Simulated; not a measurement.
# Au2Al2O10, r2SCAN: a self-consistent calculation at fixed positions

Program: an electronic-structure code (development build), plane waves with its own PAW datasets. The cell is a known structure type with other elements put in, at an estimated volume. It was generated, and needn't be a real material.

## Input

Lengths are in Å, energies in eV and positions fractional. Keys for the starting density, mixing and convergence are left out.

```yaml
crystal:
  lattice:
    - [3.237799, 3.829957, 0.0]
    - [3.237799, -3.829957, 0.0]
    - [2.934768, 0.0, -6.043904]
  atoms:
    - { symbol: Au, position: [0.0, 0.0, 0.0] }
    - { symbol: Au, position: [0.0, 0.0, 0.5] }
    - { symbol: Al, position: [0.3348, 0.6652, 0.75] }
    - { symbol: Al, position: [0.6652, 0.3348, 0.25] }
    - { symbol: O, position: [0.8635, 0.3133, 0.3746] }
    - { symbol: O, position: [0.6867, 0.1365, 0.1254] }
    - { symbol: O, position: [0.1365, 0.6867, 0.6254] }
    - { symbol: O, position: [0.3133, 0.8635, 0.8746] }
    - { symbol: O, position: [0.6288, 0.7408, 0.5988] }
    - { symbol: O, position: [0.2592, 0.3712, 0.9012] }
    - { symbol: O, position: [0.3712, 0.2592, 0.4012] }
    - { symbol: O, position: [0.7408, 0.6288, 0.0988] }
    - { symbol: O, position: [0.9105, 0.0895, 0.75] }
    - { symbol: O, position: [0.0895, 0.9105, 0.25] }
kpoints:
  mp_grid: { grid: [4, 4, 3], shift: [0.0, 0.0, 0.5] }
magnetization:
  spin_polarized: false
scf:
  occupations: { method: fermi_dirac }
  lower_state_search: "off"
hamiltonian:
  pseudopotentials: { kind: paw }
  xc: r2scan
basis:
  ecutwfc: 500
```

## Result

- Free energy: -33060.5487 eV per cell, -2361.4678 eV per atom (its zero depends on the PAW datasets)
- Energy extrapolated to zero smearing: -33060.3649 eV per cell
- Valence electrons: 104
- k-points at the start of the run: 17
- Spin: not polarised

Electrons near each atom are the smooth valence density's integral over a sphere (radii in Å: Au 1.40, Al 1.40, O 0.95). The spheres may overlap, only waves up to 11 Å⁻¹ are summed, and the values aren't ionic charges.

| Atom | Electrons |
|---|---|
| Au 1 | 19.45 |
| Au 2 | 19.45 |
| Al 3 | 10.06 |
| Al 4 | 10.06 |
| O 5 | 5.88 |
| O 6 | 5.88 |
| O 7 | 5.88 |
| O 8 | 5.88 |
| O 9 | 5.89 |
| O 10 | 5.89 |
| O 11 | 5.89 |
| O 12 | 5.89 |
| O 13 | 5.83 |
| O 14 | 5.83 |

Long-wave Fourier components of the smooth valence density, as its integral over the cell times exp(-iG·r), in electrons:

| h k l | d, Å | Re | Im |
|---|---|---|---|
| 0 1 0 | 4.637 | 31.8 | 0.00 |
| 1 0 0 | 4.637 | 31.8 | 0.00 |
| 1 0 1 | 4.514 | 8.69 | 0.00 |
| 0 1 1 | 4.514 | -8.69 | 0.00 |
| 1 -1 0 | 3.830 | 26.1 | 0.00 |
| 1 -1 1 | 3.235 | -12.4 | 0.00 |
| 1 -1 -1 | 3.235 | 12.4 | 0.00 |
| 0 1 -1 | 3.183 | 10.8 | 0.00 |
| 1 0 -1 | 3.183 | -10.8 | 0.00 |
| 0 1 2 | 3.066 | 30.1 | 0.00 |
| 1 0 2 | 3.066 | 30.1 | 0.00 |
| 0 0 2 | 3.022 | 18.5 | 0.00 |
| 1 1 0 | 2.913 | 27.5 | 0.00 |
| 1 1 2 | 2.794 | 11.5 | 0.00 |

This state isn't known to be the ground state.
